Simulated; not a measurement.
# Ho2Cs2Se6Co2, a composed functional: a self-consistent calculation at fixed positions

Program: an electronic-structure code (development build), plane waves with its own PAW datasets. The cell is a known structure type with other elements put in, at an estimated volume. It was generated, and needn't be a real material.

## Input

Lengths are in Å, energies in eV and positions fractional. Keys for the starting density, mixing and convergence are left out.

```yaml
crystal:
  lattice:
    - [4.14495436, 0.0, 0.0]
    - [2.07247718, -7.94043778, 0.0]
    - [0.0, 0.0, -10.94348322]
  atoms:
    - { symbol: Ho, position: [0.0, 0.0, 0.0] }
    - { symbol: Ho, position: [0.0, 0.0, 0.5] }
    - { symbol: Cs, position: [0.74104, 0.51792, 0.75] }
    - { symbol: Cs, position: [0.25896, 0.48208, 0.25] }
    - { symbol: Se, position: [0.38157, 0.23686, 0.94264] }
    - { symbol: Se, position: [0.61843, 0.76314, 0.44264] }
    - { symbol: Se, position: [0.61843, 0.76314, 0.05736] }
    - { symbol: Se, position: [0.38157, 0.23686, 0.55736] }
    - { symbol: Se, position: [0.05452, 0.89096, 0.75] }
    - { symbol: Se, position: [0.94548, 0.10904, 0.25] }
    - { symbol: Co, position: [0.45965, 0.0807, 0.75] }
    - { symbol: Co, position: [0.54035, 0.9193, 0.25] }
kpoints:
  mp_grid: { grid: [5, 3, 2], shift: [0.0, 0.5, 0.5] }
magnetization:
  spin_polarized: false
scf:
  occupations: { method: fermi_dirac }
  lower_state_search: standard
hamiltonian:
  pseudopotentials: { kind: paw }
  xc: { exchange: r2scan, correlation: pbe }
basis:
  ecutwfc: 500
```

## Result

- Free energy: -77165.1259 eV per cell, -6430.4272 eV per atom (its zero depends on the PAW datasets)
- Energy extrapolated to zero smearing: -77164.6400 eV per cell
- Valence electrons: 190
- k-points at the start of the run: 8
- Spin: not polarised

Electrons near each atom are the smooth valence density's integral over a sphere (radii in Å: Ho 1.40, Cs 1.40, Se 1.40, Co 1.39). The spheres may overlap, only waves up to 11 Å⁻¹ are summed, and the values aren't ionic charges.

| Atom | Electrons |
|---|---|
| Ho 1 | 18.77 |
| Ho 2 | 18.77 |
| Cs 3 | 6.70 |
| Cs 4 | 6.70 |
| Se 5 | 15.11 |
| Se 6 | 15.11 |
| Se 7 | 15.11 |
| Se 8 | 15.11 |
| Se 9 | 15.10 |
| Se 10 | 15.10 |
| Co 11 | 16.33 |
| Co 12 | 16.33 |

Long-wave Fourier components of the smooth valence density, as its integral over the cell times exp(-iG·r), in electrons:

| h k l | d, Å | Re | Im |
|---|---|---|---|
| 0 1 0 | 7.940 | 80.4 | 0.00 |
| 0 1 1 | 6.427 | 15.9 | 0.00 |
| 0 1 -1 | 6.427 | -15.9 | 0.00 |
| 0 0 2 | 5.472 | 7.10 | 0.00 |
| 0 1 2 | 4.506 | 0.91 | 0.00 |
| 0 1 -2 | 4.506 | 0.91 | 0.00 |
| 1 0 0 | 4.011 | -9.80 | 0.00 |
| 1 1 0 | 4.011 | -9.80 | 0.00 |
| 0 2 0 | 3.970 | 10.2 | 0.00 |
| 1 0 1 | 3.766 | 18.5 | 0.00 |
| 1 0 -1 | 3.766 | -18.5 | 0.00 |
| 1 1 1 | 3.766 | -18.5 | 0.00 |
| 1 1 -1 | 3.766 | 18.5 | 0.00 |
| 0 2 1 | 3.732 | 3.84 | 0.00 |

This state isn't known to be the ground state.
